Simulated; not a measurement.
# Na2Ta2Ge2O10, r2SCAN: a self-consistent calculation at fixed positions

Program: an electronic-structure code (development build), plane waves with its own PAW datasets. The cell matches entry 2102920 of the Crystallography Open Database, at 0.973 times its volume per atom.

## Input

Lengths are in Å, energies in eV and positions fractional. Keys for the starting density, mixing and convergence are left out.

```yaml
crystal:
  lattice:
    - [3.396181, 4.426332, 0.0]
    - [3.396181, -4.426332, 0.0]
    - [3.090267, 0.0, -6.67021]
  atoms:
    - { symbol: Na, position: [0.32594, 0.67406, 0.25] }
    - { symbol: Na, position: [0.67406, 0.32594, 0.75] }
    - { symbol: Ta, position: [0.0, 0.0, 0.0] }
    - { symbol: Ta, position: [0.0, 0.0, 0.5] }
    - { symbol: Ge, position: [0.31758, 0.68242, 0.75] }
    - { symbol: Ge, position: [0.68242, 0.31758, 0.25] }
    - { symbol: O, position: [0.06634, 0.93366, 0.25] }
    - { symbol: O, position: [0.93366, 0.06634, 0.75] }
    - { symbol: O, position: [0.63408, 0.75742, 0.58882] }
    - { symbol: O, position: [0.24258, 0.36592, 0.91118] }
    - { symbol: O, position: [0.36592, 0.24258, 0.41118] }
    - { symbol: O, position: [0.75742, 0.63408, 0.08882] }
    - { symbol: O, position: [0.30306, 0.89238, 0.88763] }
    - { symbol: O, position: [0.10762, 0.69694, 0.61237] }
    - { symbol: O, position: [0.69694, 0.10762, 0.11237] }
    - { symbol: O, position: [0.89238, 0.30306, 0.38763] }
kpoints:
  mp_grid: { grid: [4, 4, 3], shift: [0.0, 0.0, 0.0] }
magnetization:
  spin_polarized: false
scf:
  occupations: { method: fermi_dirac }
  lower_state_search: "off"
hamiltonian:
  pseudopotentials: { kind: paw }
  xc: r2scan
basis:
  ecutwfc: 500
```

## Result

- Free energy: -37171.4823 eV per cell, -2323.2176 eV per atom (its zero depends on the PAW datasets)
- Energy extrapolated to zero smearing: -37171.4823 eV per cell
- Valence electrons: 132
- k-points at the start of the run: 17
- Spin: not polarised

Electrons near each atom are the smooth valence density's integral over a sphere (radii in Å: Na 1.40, Ta 1.40, Ge 1.40, O 0.95). The spheres may overlap, only waves up to 11 Å⁻¹ are summed, and the values aren't ionic charges.

| Atom | Electrons |
|---|---|
| Na 1 | 8.32 |
| Na 2 | 8.32 |
| Ta 3 | 11.97 |
| Ta 4 | 11.97 |
| Ge 5 | 15.21 |
| Ge 6 | 15.21 |
| O 7 | 5.88 |
| O 8 | 5.88 |
| O 9 | 5.87 |
| O 10 | 5.87 |
| O 11 | 5.87 |
| O 12 | 5.87 |
| O 13 | 5.86 |
| O 14 | 5.86 |
| O 15 | 5.86 |
| O 16 | 5.86 |

Long-wave Fourier components of the smooth valence density, as its integral over the cell times exp(-iG·r), in electrons:

| h k l | d, Å | Re | Im |
|---|---|---|---|
| 0 1 0 | 5.058 | 10.7 | 0.00 |
| 1 0 0 | 5.058 | 10.7 | 0.00 |
| 0 1 1 | 4.932 | -12.9 | 0.00 |
| 1 0 1 | 4.932 | 12.9 | 0.00 |
| 1 -1 0 | 4.426 | -1.39 | 0.00 |
| 1 -1 1 | 3.688 | -11.9 | 0.00 |
| 1 -1 -1 | 3.688 | 11.9 | 0.00 |
| 0 1 -1 | 3.492 | 15.8 | 0.00 |
| 1 0 -1 | 3.492 | -15.8 | 0.00 |
| 0 1 2 | 3.369 | 36.3 | 0.00 |
| 1 0 2 | 3.369 | 36.3 | 0.00 |
| 0 0 2 | 3.335 | -17.8 | 0.00 |
| 1 1 0 | 3.082 | 46.8 | 0.00 |
| 1 1 2 | 2.970 | -27.2 | 0.00 |

This state isn't known to be the ground state.
